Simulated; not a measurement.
# Bi2Gd6Mn, r2SCAN +U: a self-consistent calculation at fixed positions

Program: an electronic-structure code (development build), plane waves with its own PAW datasets. The cell is a known structure type with other elements put in, at an estimated volume. It was generated, and needn't be a real material.

## Input

Lengths are in Å, energies in eV and positions fractional. Keys for the starting density, mixing and convergence are left out.

```yaml
crystal:
  lattice:
    - [4.22658692, 7.32066208, 0.0]
    - [-4.22658692, 7.32066208, 0.0]
    - [0.0, 0.0, 4.28547976]
  atoms:
    - { symbol: Bi, position: [0.3333, 0.3334, 0.5] }
    - { symbol: Bi, position: [0.6667, 0.6666, 0.5] }
    - { symbol: Gd, position: [0.23775, 0.76225, 0.5] }
    - { symbol: Gd, position: [0.76225, 0.0, 0.5] }
    - { symbol: Gd, position: [0.0, 0.23775, 0.5] }
    - { symbol: Gd, position: [0.59844, 0.40156, 0.0] }
    - { symbol: Gd, position: [0.40156, 0.0, 0.0] }
    - { symbol: Gd, position: [0.0, 0.59844, 0.0] }
    - { symbol: Mn, position: [0.0, 0.0, 0.0] }
kpoints:
  mp_grid: { grid: [3, 3, 4], shift: [0.0, 0.0, 0.0] }
magnetization:
  spin_polarized: true
scf:
  occupations: { method: fermi_dirac, width: 0.0301 }
hamiltonian:
  pseudopotentials: { kind: paw }
  xc: r2scan
  hubbard: { projectors: atomic, sites: [{ species: Gd, l: f, u_eff: 3.16 }] }
basis:
  ecutwfc: 500
```

## Result

- Free energy: -84808.6844 eV per cell, -9423.1872 eV per atom (its zero depends on the PAW datasets)
- Energy extrapolated to zero smearing: -84808.6784 eV per cell
- Valence electrons: 153
- k-points at the start of the run: 12
- Spin: collinear
- Total spin moment of the cell: about 44.2 μB

Electrons near each atom are the smooth valence density's integral over a sphere (radii in Å: Bi 1.40, Gd 1.40, Mn 1.40). The spheres may overlap, only waves up to 11 Å⁻¹ are summed, and the values aren't ionic charges. The spin moments are the program's own, from other spheres that don't overlap.

| Atom | Electrons | Spin moment, μB |
|---|---|---|
| Bi 1 | 13.06 | -0.11 |
| Bi 2 | 13.06 | -0.11 |
| Gd 3 | 15.73 | 7.40 |
| Gd 4 | 15.73 | 7.40 |
| Gd 5 | 15.73 | 7.40 |
| Gd 6 | 15.63 | 7.54 |
| Gd 7 | 15.63 | 7.54 |
| Gd 8 | 15.63 | 7.54 |
| Mn 9 | 14.22 | -3.96 |

Long-wave Fourier components of the smooth valence density, as its integral over the cell times exp(-iG·r), in electrons:

| h k l | d, Å | Re | Im |
|---|---|---|---|
| 0 1 0 | 7.321 | 9.21 | 0.00 |
| 1 0 0 | 7.321 | 9.23 | 0.00 |
| 1 1 0 | 7.321 | 9.23 | 0.00 |
| 0 0 1 | 4.285 | -9.05 | 0.00 |
| 1 -1 0 | 4.227 | 5.55 | -3.41 |
| 1 2 0 | 4.227 | 5.55 | -3.41 |
| 2 1 0 | 4.227 | 5.55 | 3.41 |
| 0 1 1 | 3.698 | -0.32 | 0.00 |
| 0 1 -1 | 3.698 | -0.32 | 0.00 |
| 1 0 1 | 3.698 | -0.33 | 0.00 |
| 1 0 -1 | 3.698 | -0.33 | 0.00 |
| 1 1 1 | 3.698 | -0.33 | 0.00 |
| 1 1 -1 | 3.698 | -0.33 | 0.00 |
| 0 2 0 | 3.660 | 9.93 | 0.00 |

This state isn't known to be the ground state.
